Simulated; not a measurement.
# PrYCo2O5, PBE: a self-consistent calculation at fixed positions

Program: an electronic-structure code (development build), plane waves with its own PAW datasets. The cell is a known structure type with other elements put in, then strained and with its atoms displaced. It was generated, and needn't be a real material.

## Input

Lengths are in Å, energies in eV and positions fractional. Keys for the starting density, mixing and convergence are left out.

```yaml
crystal:
  lattice:
    - [3.918095, -0.047001, -0.05074]
    - [-0.047001, 3.862249, -0.0421]
    - [-0.097802, -0.081148, 7.453653]
  atoms:
    - { symbol: Pr, position: [0.01444, 0.991766, 0.001389] }
    - { symbol: "Y", position: [0.028837, 0.00983, 0.490383] }
    - { symbol: Co, position: [0.500005, 0.520032, 0.238576] }
    - { symbol: Co, position: [0.496414, 0.488387, 0.744311] }
    - { symbol: O, position: [0.494833, 0.475933, 0.998607] }
    - { symbol: O, position: [0.022534, 0.468206, 0.308375] }
    - { symbol: O, position: [0.479272, 0.990537, 0.294323] }
    - { symbol: O, position: [0.007176, 0.548501, 0.709079] }
    - { symbol: O, position: [0.481305, 0.005338, 0.689838] }
kpoints:
  mp_grid: { grid: [5, 5, 3], shift: [0.5, 0.0, 0.5] }
magnetization:
  spin_polarized: false
scf:
  occupations: { method: fermi_dirac }
  lower_state_search: "off"
hamiltonian:
  pseudopotentials: { kind: paw }
  xc: pbe
basis:
  ecutwfc: 420
```

## Result

- Free energy: -23877.3219 eV per cell, -2653.0358 eV per atom (its zero depends on the PAW datasets)
- Energy extrapolated to zero smearing: -23877.0065 eV per cell
- Valence electrons: 88
- k-points at the start of the run: 38
- Spin: not polarised

Electrons near each atom are the smooth valence density's integral over a sphere (radii in Å: Pr 1.40, Y 1.40, Co 1.39, O 0.95). The spheres may overlap, only waves up to 11 Å⁻¹ are summed, and the values aren't ionic charges.

| Atom | Electrons |
|---|---|
| Pr 1 | 10.28 |
| Y 2 | 8.89 |
| Co 3 | 17.53 |
| Co 4 | 17.32 |
| O 5 | 5.70 |
| O 6 | 5.66 |
| O 7 | 5.68 |
| O 8 | 5.64 |
| O 9 | 5.67 |

Long-wave Fourier components of the smooth valence density, as its integral over the cell times exp(-iG·r), in electrons:

| h k l | d, Å | Re | Im |
|---|---|---|---|
| 0 0 1 | 7.450 | 0.63 | -0.56 |
| 1 0 0 | 3.916 | -18.8 | -4.64 |
| 0 1 0 | 3.861 | -18.2 | 0.59 |
| 0 0 2 | 3.725 | -24.7 | -2.11 |
| 1 0 -1 | 3.505 | -4.22 | 1.15 |
| 0 1 -1 | 3.459 | -5.63 | 0.86 |
| 1 0 1 | 3.429 | -4.77 | 0.89 |
| 0 1 1 | 3.397 | -4.16 | -0.64 |
| 1 -1 0 | 2.784 | 21.4 | -1.55 |
| 1 0 -2 | 2.736 | 28.5 | -4.10 |
| 1 1 0 | 2.716 | 20.7 | -0.87 |
| 0 1 -2 | 2.711 | 27.6 | -3.34 |
| 1 0 2 | 2.664 | 28.5 | 4.57 |
| 0 1 2 | 2.651 | 29.3 | -0.38 |

This state isn't known to be the ground state.
